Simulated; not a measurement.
# F6TiK2, PBE: a self-consistent calculation at fixed positions

Program: an electronic-structure code (development build), plane waves with its own PAW datasets. The cell is strained, with displaced atoms. It was generated, and needn't be a real material.

## Input

Lengths are in Å, energies in eV and positions fractional. Keys for the starting density, mixing and convergence are left out.

```yaml
crystal:
  lattice:
    - [5.684576, 0.000306, 0.005184]
    - [-2.842023, 4.880722, 0.001739]
    - [0.004224, 0.004074, 4.599647]
  atoms:
    - { symbol: F, position: [0.151445, 0.838816, 0.223334] }
    - { symbol: F, position: [0.149546, 0.310857, 0.245778] }
    - { symbol: F, position: [0.677221, 0.834336, 0.251437] }
    - { symbol: F, position: [0.83739, 0.149809, 0.762698] }
    - { symbol: F, position: [0.316588, 0.154305, 0.77722] }
    - { symbol: F, position: [0.849458, 0.688002, 0.749077] }
    - { symbol: Ti, position: [0.011015, 0.004746, 0.012853] }
    - { symbol: K, position: [0.324356, 0.651889, 0.69426] }
    - { symbol: K, position: [0.67355, 0.335499, 0.310437] }
kpoints:
  mp_grid: { grid: [4, 4, 4], shift: [0.5, 0.0, 0.5] }
magnetization:
  spin_polarized: false
scf:
  occupations: { method: fermi_dirac }
  lower_state_search: "off"
hamiltonian:
  pseudopotentials: { kind: paw }
  xc: pbe
basis:
  ecutwfc: 420
```

## Result

- Free energy: -10437.7370 eV per cell, -1159.7486 eV per atom (its zero depends on the PAW datasets)
- Energy extrapolated to zero smearing: -10437.7370 eV per cell
- Valence electrons: 72
- k-points at the start of the run: 32
- Spin: not polarised

Electrons near each atom are the smooth valence density's integral over a sphere (radii in Å: F 0.96, Ti 1.40, K 1.40). The spheres may overlap, only waves up to 11 Å⁻¹ are summed, and the values aren't ionic charges.

| Atom | Electrons |
|---|---|
| F 1 | 6.75 |
| F 2 | 6.73 |
| F 3 | 6.70 |
| F 4 | 6.71 |
| F 5 | 6.73 |
| F 6 | 6.70 |
| Ti 7 | 12.35 |
| K 8 | 7.84 |
| K 9 | 7.84 |

Long-wave Fourier components of the smooth valence density, as its integral over the cell times exp(-iG·r), in electrons:

| h k l | d, Å | Re | Im |
|---|---|---|---|
| 1 0 0 | 4.913 | 12.3 | -0.40 |
| 1 -1 0 | 4.912 | 11.3 | -0.21 |
| 0 1 0 | 4.881 | 11.1 | -0.05 |
| 0 0 1 | 4.600 | 6.97 | -0.61 |
| 1 0 1 | 3.362 | 10.5 | -2.77 |
| 1 -1 1 | 3.359 | 9.50 | -2.03 |
| 1 -1 -1 | 3.356 | 9.63 | -0.84 |
| 1 0 -1 | 3.353 | 9.24 | -1.54 |
| 0 1 1 | 3.350 | 10.8 | -0.98 |
| 0 1 -1 | 3.345 | 11.2 | -0.24 |
| 2 -1 0 | 2.842 | 5.96 | -1.38 |
| 1 1 0 | 2.824 | 5.98 | -0.14 |
| 1 -2 0 | 2.824 | 6.01 | -0.89 |
| 2 0 0 | 2.456 | -11.8 | -1.44 |

This state isn't known to be the ground state.
